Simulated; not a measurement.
# ZrIr, r2SCAN: a self-consistent calculation at fixed positions

Program: an electronic-structure code (development build), plane waves with its own PAW datasets. The cell is a known structure type with other elements put in, then strained and with its atoms displaced. It was generated, and needn't be a real material.

## Input

Lengths are in Å, energies in eV and positions fractional. Keys for the starting density, mixing and convergence are left out.

```yaml
crystal:
  lattice:
    - [3.060144, 0.010626, 0.087671]
    - [0.010626, 3.094024, 0.060508]
    - [0.087671, 0.060508, 3.113745]
  atoms:
    - { symbol: Zr, position: [0.50277, 0.460575, 0.531136] }
    - { symbol: Ir, position: [0.977365, 0.976798, 0.038141] }
kpoints:
  mp_grid: { grid: [6, 6, 6], shift: [0.0, 0.5, 0.5] }
magnetization:
  spin_polarized: false
scf:
  occupations: { method: cold, width: 0.0949 }
  lower_state_search: "off"
hamiltonian:
  pseudopotentials: { kind: paw }
  xc: r2scan
basis:
  ecutwfc: 500
```

## Result

- Free energy: -16144.3305 eV per cell, -8072.1653 eV per atom (its zero depends on the PAW datasets)
- Energy extrapolated to zero smearing: -16144.3293 eV per cell
- Valence electrons: 29
- k-points at the start of the run: 108
- Spin: not polarised

Electrons near each atom are the smooth valence density's integral over a sphere (radii in Å: Zr 1.40, Ir 1.40). The spheres may overlap, only waves up to 11 Å⁻¹ are summed, and the values aren't ionic charges.

| Atom | Electrons |
|---|---|
| Zr 1 | 10.70 |
| Ir 2 | 16.55 |

Long-wave Fourier components of the smooth valence density, as the integral over the cell of the density times exp(-iG·r), in electrons:

| h k l | d, Å | Re | Im |
|---|---|---|---|
| 0 0 1 | 3.108 | 3.99 | -1.26 |
| 0 1 0 | 3.092 | 4.24 | -0.03 |
| 1 0 0 | 3.056 | 3.99 | 1.57 |
| 1 0 1 | 2.244 | 10.7 | -1.50 |
| 0 1 1 | 2.236 | 10.8 | -0.45 |
| 1 1 0 | 2.179 | 9.95 | 2.72 |
| 1 -1 0 | 2.168 | 10.1 | -0.98 |
| 0 1 -1 | 2.151 | 9.27 | 3.98 |
| 1 0 -1 | 2.120 | 9.29 | 2.97 |
| 1 1 1 | 1.844 | 2.15 | 0.14 |
| 1 -1 1 | 1.789 | 2.15 | 0.01 |
| 1 -1 -1 | 1.768 | 1.86 | 1.17 |
| 1 1 -1 | 1.730 | 1.53 | 1.15 |
| 0 0 2 | 1.554 | 4.28 | -2.07 |

This state isn't known to be the ground state.
